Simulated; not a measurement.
# Hg, r2SCAN: a self-consistent calculation at fixed positions

Program: an electronic-structure code (development build), plane waves with its own PAW datasets. The cell is a known structure type with other elements put in, at an estimated volume. It was generated, and needn't be a real material.

## Input

Lengths are in Å, energies in eV and positions fractional. Keys for the starting density, mixing and convergence are left out.

```yaml
crystal:
  lattice:
    - [0.0, 2.266477, 2.266477]
    - [2.266477, 0.0, 2.266477]
    - [2.266477, 2.266477, 0.0]
  atoms:
    - { symbol: Hg, position: [0.0, 0.0, 0.0] }
kpoints:
  mp_grid: { grid: [7, 7, 7], shift: [0.0, 0.0, 0.0] }
magnetization:
  spin_polarized: false
scf:
  occupations: { method: fermi_dirac, width: 0.1383 }
  lower_state_search: "off"
hamiltonian:
  pseudopotentials: { kind: paw }
  xc: r2scan
basis:
  ecutwfc: 500
```

## Result

- Free energy: -13827.7747 eV per cell, -13827.7747 eV per atom (its zero depends on the PAW datasets)
- Energy extrapolated to zero smearing: -13827.7626 eV per cell
- Valence electrons: 20
- k-points at the start of the run: 20
- Spin: not polarised

Electrons near each atom are the smooth valence density's integral over a sphere (radii in Å: Hg 1.40). The spheres may overlap, only waves up to 11 Å⁻¹ are summed, and the values aren't ionic charges.

| Atom | Electrons |
|---|---|
| Hg 1 | 18.56 |

Long-wave Fourier components of the smooth valence density, as its integral over the cell times exp(-iG·r), in electrons:

| h k l | d, Å | Re | Im |
|---|---|---|---|
| 0 1 0 | 2.617 | 11.0 | 0.00 |
| 1 0 0 | 2.617 | 11.0 | 0.00 |
| 1 1 1 | 2.617 | 11.0 | 0.00 |
| 0 0 1 | 2.617 | 11.0 | 0.00 |
| 0 1 1 | 2.267 | 9.32 | 0.00 |
| 1 0 1 | 2.267 | 9.32 | 0.00 |
| 1 1 0 | 2.267 | 9.32 | 0.00 |
| 1 -1 0 | 1.603 | 5.08 | 0.00 |
| 1 2 1 | 1.603 | 5.08 | 0.00 |
| 2 1 1 | 1.603 | 5.08 | 0.00 |
| 0 1 -1 | 1.603 | 5.08 | 0.00 |
| 1 0 -1 | 1.603 | 5.08 | 0.00 |
| 1 1 2 | 1.603 | 5.08 | 0.00 |
| 0 2 1 | 1.367 | 3.29 | 0.00 |

This state isn't known to be the ground state.
